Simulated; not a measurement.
# Fe2Cl4, a composed functional +U: a self-consistent calculation at fixed positions

Program: an electronic-structure code (development build), plane waves with its own PAW datasets. The cell is strained, with displaced atoms. It was generated, and needn't be a real material.

## Input

Lengths are in Å, energies in eV and positions fractional. Keys for the starting density, mixing and convergence are left out.

```yaml
crystal:
  lattice:
    - [5.226539, 3.007792, -0.003696]
    - [-1.740864, 3.005514, -0.000363]
    - [1.739508, 1.000387, 5.579426]
  atoms:
    - { symbol: Fe, position: [0.987896, 0.989282, 0.008651] }
    - { symbol: Fe, position: [0.48369, 0.557554, 0.011224] }
    - { symbol: Cl, position: [0.38134, 0.010793, 0.77254] }
    - { symbol: Cl, position: [0.914495, 0.502835, 0.739675] }
    - { symbol: Cl, position: [0.080352, 0.493761, 0.242103] }
    - { symbol: Cl, position: [0.546209, 0.032887, 0.198007] }
kpoints:
  mp_grid: { grid: [3, 5, 3], shift: [0.0, 0.0, 0.0] }
magnetization:
  spin_polarized: false
scf:
  occupations: { method: fermi_dirac, width: 0.0702 }
  lower_state_search: "off"
hamiltonian:
  pseudopotentials: { kind: paw }
  xc: { exchange: r2scan, correlation: pbesol }
  hubbard: { projectors: atomic, sites: [{ species: Fe, l: d, u_eff: 2.25 }] }
basis:
  ecutwfc: 500
```

## Result

- Free energy: -13327.7371 eV per cell, -2221.2895 eV per atom (its zero depends on the PAW datasets)
- Energy extrapolated to zero smearing: -13327.7371 eV per cell
- Valence electrons: 60
- k-points at the start of the run: 23
- Spin: not polarised

Electrons near each atom are the smooth valence density's integral over a sphere (radii in Å: Fe 1.40, Cl 1.28). The spheres may overlap, only waves up to 11 Å⁻¹ are summed, and the values aren't ionic charges.

| Atom | Electrons |
|---|---|
| Fe 1 | 15.36 |
| Fe 2 | 15.84 |
| Cl 3 | 6.34 |
| Cl 4 | 6.27 |
| Cl 5 | 6.33 |
| Cl 6 | 6.48 |

Eigenvalues of the Hubbard occupation matrices (for one spin):

- Fe 1 3d: 0.22 0.24 0.99 0.99 0.99
- Fe 2 3d: 0.24 0.29 0.98 0.99 0.99

Long-wave Fourier components of the smooth valence density, as the integral over the cell of the density times exp(-iG·r), in electrons:

| h k l | d, Å | Re | Im |
|---|---|---|---|
| 1 0 0 | 5.676 | 0.26 | -2.49 |
| 0 0 1 | 5.581 | 30.9 | -1.47 |
| 1 0 1 | 4.890 | -2.56 | 0.42 |
| 0 1 0 | 3.473 | 0.66 | 3.97 |
| 1 0 -1 | 3.440 | -1.45 | -1.50 |
| 2 0 1 | 2.967 | 12.3 | -0.55 |
| 1 -1 0 | 2.966 | 9.73 | 2.94 |
| 1 1 0 | 2.959 | 10.4 | -1.98 |
| 0 1 -1 | 2.949 | 2.57 | 4.13 |
| 0 1 1 | 2.949 | 1.97 | 4.81 |
| 1 0 2 | 2.926 | 0.36 | 2.02 |
| 2 0 0 | 2.838 | 27.9 | 5.45 |
| 1 -1 1 | 2.835 | 25.8 | 4.54 |
| 1 1 1 | 2.829 | 26.6 | -1.95 |

This state isn't known to be the ground state. Spin polarisation was switched off, and a magnetic state may lie much lower.
